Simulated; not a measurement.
# LaBRe2Ru2, PBE: a self-consistent calculation at fixed positions

Program: an electronic-structure code (development build), plane waves with its own PAW datasets. The cell is a known structure type with other elements put in, then strained and with its atoms displaced. It was generated, and needn't be a real material.

## Input

Lengths are in Å, energies in eV and positions fractional. Keys for the starting density, mixing and convergence are left out.

```yaml
crystal:
  lattice:
    - [4.211792, 0.003056, 0.002153]
    - [0.003056, 4.215826, -0.000736]
    - [0.002895, -0.00099, 5.66281]
  atoms:
    - { symbol: La, position: [0.975493, 0.967823, 0.531455] }
    - { symbol: B, position: [0.983285, 0.002941, 0.002399] }
    - { symbol: Re, position: [0.500022, 0.51062, 0.247763] }
    - { symbol: Re, position: [0.46331, 0.513423, 0.783538] }
    - { symbol: Ru, position: [0.024836, 0.542436, 0.005425] }
    - { symbol: Ru, position: [0.533118, 0.016974, 0.02664] }
kpoints:
  mp_grid: { grid: [4, 4, 3], shift: [0.0, 0.5, 0.5] }
magnetization:
  spin_polarized: false
scf:
  occupations: { method: fermi_dirac }
  lower_state_search: "off"
hamiltonian:
  pseudopotentials: { kind: paw }
  xc: pbe
basis:
  ecutwfc: 420
```

## Result

- Free energy: -39895.2087 eV per cell, -6649.2015 eV per atom (its zero depends on the PAW datasets)
- Energy extrapolated to zero smearing: -39895.1025 eV per cell
- Valence electrons: 76
- k-points at the start of the run: 24
- Spin: not polarised

Electrons near each atom are the smooth valence density's integral over a sphere (radii in Å: La 1.40, B 1.15, Re 1.40, Ru 1.40). The spheres may overlap, only waves up to 11 Å⁻¹ are summed, and the values aren't ionic charges.

| Atom | Electrons |
|---|---|
| La 1 | 8.28 |
| B 2 | 3.34 |
| Re 3 | 13.92 |
| Re 4 | 14.02 |
| Ru 5 | 15.98 |
| Ru 6 | 15.88 |

Long-wave Fourier components of the smooth valence density, as its integral over the cell times exp(-iG·r), in electrons:

| h k l | d, Å | Re | Im |
|---|---|---|---|
| 0 0 1 | 5.663 | 24.5 | -1.47 |
| 0 1 0 | 4.216 | -13.1 | 4.85 |
| 1 0 0 | 4.212 | -13.1 | -0.66 |
| 0 1 -1 | 3.382 | -4.45 | 1.17 |
| 1 0 1 | 3.381 | -2.59 | 2.28 |
| 0 1 1 | 3.381 | -5.33 | 0.60 |
| 1 0 -1 | 3.378 | -7.08 | -3.20 |
| 1 1 0 | 2.982 | 3.41 | 9.23 |
| 1 -1 0 | 2.977 | 2.06 | 3.03 |
| 0 0 2 | 2.831 | 7.56 | -2.09 |
| 1 1 1 | 2.639 | -16.9 | 7.37 |
| 1 1 -1 | 2.638 | -14.7 | 3.49 |
| 1 -1 1 | 2.636 | -18.6 | 2.47 |
| 1 -1 -1 | 2.634 | -15.6 | -1.10 |

This state isn't known to be the ground state.
